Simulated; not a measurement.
# NiLi7F8, PBE +U: a self-consistent calculation at fixed positions

Program: an electronic-structure code (development build), plane waves with its own PAW datasets. The cell is a crystal's, with a point defect. It was generated, and needn't be a real material.

## Input

Lengths are in Å, energies in eV and positions fractional. Keys for the starting density, mixing and convergence are left out.

```yaml
crystal:
  lattice:
    - [0.0, 4.01702547, 4.01702547]
    - [4.01702547, 0.0, 4.01702547]
    - [4.01702547, 4.01702547, 0.0]
  atoms:
    - { symbol: Ni, position: [0.0, 0.0, 0.0], spin: 2.0 }
    - { symbol: Li, position: [0.0, 0.0, 0.5] }
    - { symbol: Li, position: [0.0, 0.5, 0.0] }
    - { symbol: Li, position: [0.0, 0.5, 0.5] }
    - { symbol: Li, position: [0.5, 0.0, 0.0] }
    - { symbol: Li, position: [0.5, 0.0, 0.5] }
    - { symbol: Li, position: [0.5, 0.5, 0.0] }
    - { symbol: Li, position: [0.5, 0.5, 0.5] }
    - { symbol: F, position: [0.25, 0.25, 0.25] }
    - { symbol: F, position: [0.251686932, 0.251686932, 0.748313068] }
    - { symbol: F, position: [0.251686932, 0.748313068, 0.251686932] }
    - { symbol: F, position: [0.251686932, 0.748313068, 0.748313068] }
    - { symbol: F, position: [0.748313068, 0.251686932, 0.251686932] }
    - { symbol: F, position: [0.748313068, 0.251686932, 0.748313068] }
    - { symbol: F, position: [0.748313068, 0.748313068, 0.251686932] }
    - { symbol: F, position: [0.75, 0.75, 0.75] }
kpoints:
  mp_grid: { grid: [4, 4, 4], shift: [0.0, 0.0, 0.0] }
magnetization:
  spin_polarized: true
scf:
  occupations: { method: fermi_dirac }
hamiltonian:
  pseudopotentials: { kind: paw }
  xc: pbe
  hubbard:
    projectors: all-electron-ortho-atomic
    sites: [{ species: Ni, l: d, u_eff: 4.78 }]
basis:
  ecutwfc: 420
total_charge: 1
```

## Result

- Free energy: -13765.6549 eV per cell, -860.3534 eV per atom (its zero depends on the PAW datasets)
- Energy extrapolated to zero smearing: -13765.6549 eV per cell
- Valence electrons: 94
- k-points at the start of the run: 8
- Spin: collinear
- Total spin moment of the cell: about 2.0 μB

Electrons near each atom are the smooth valence density's integral over a sphere (radii in Å: Ni 1.38, Li 1.40, F 0.96). The spheres may overlap, only waves up to 11 Å⁻¹ are summed, and the values aren't ionic charges. The spin moments are the program's own, from other spheres that don't overlap.

| Atom | Electrons | Spin moment, μB |
|---|---|---|
| Ni 1 | 17.56 | 1.74 |
| Li 2 | 3.62 | 0.00 |
| Li 3 | 3.62 | 0.00 |
| Li 4 | 3.62 | 0.00 |
| Li 5 | 3.62 | 0.00 |
| Li 6 | 3.62 | 0.00 |
| Li 7 | 3.62 | 0.00 |
| Li 8 | 3.62 | 0.00 |
| F 9 | 6.74 | 0.00 |
| F 10 | 6.76 | 0.03 |
| F 11 | 6.76 | 0.03 |
| F 12 | 6.76 | 0.03 |
| F 13 | 6.76 | 0.03 |
| F 14 | 6.76 | 0.03 |
| F 15 | 6.76 | 0.03 |
| F 16 | 6.74 | 0.00 |

Eigenvalues of the Hubbard occupation matrices (spin up; spin down):

- Ni 1 3d: 1.00 1.00 1.00 1.00 1.00; 0.11 0.11 1.00 1.00 1.00

Long-wave Fourier components of the smooth valence density, as its integral over the cell times exp(-iG·r), in electrons:

| h k l | d, Å | Re | Im |
|---|---|---|---|
| 0 0 1 | 4.638 | 12.8 | 0.00 |
| 0 1 0 | 4.638 | 12.8 | 0.00 |
| 1 0 0 | 4.638 | 12.8 | 0.00 |
| 1 1 1 | 4.638 | 12.8 | 0.00 |
| 0 1 1 | 4.017 | 12.6 | 0.00 |
| 1 0 1 | 4.017 | 12.6 | 0.00 |
| 1 1 0 | 4.017 | 12.6 | 0.00 |
| 0 1 -1 | 2.841 | 11.3 | 0.00 |
| 1 0 -1 | 2.841 | 11.3 | 0.00 |
| 1 1 2 | 2.841 | 11.3 | 0.00 |
| 1 2 1 | 2.841 | 11.3 | 0.00 |
| 1 -1 0 | 2.841 | 11.3 | 0.00 |
| 2 1 1 | 2.841 | 11.3 | 0.00 |
| 0 1 2 | 2.422 | 10.4 | 0.00 |

This state isn't known to be the ground state.
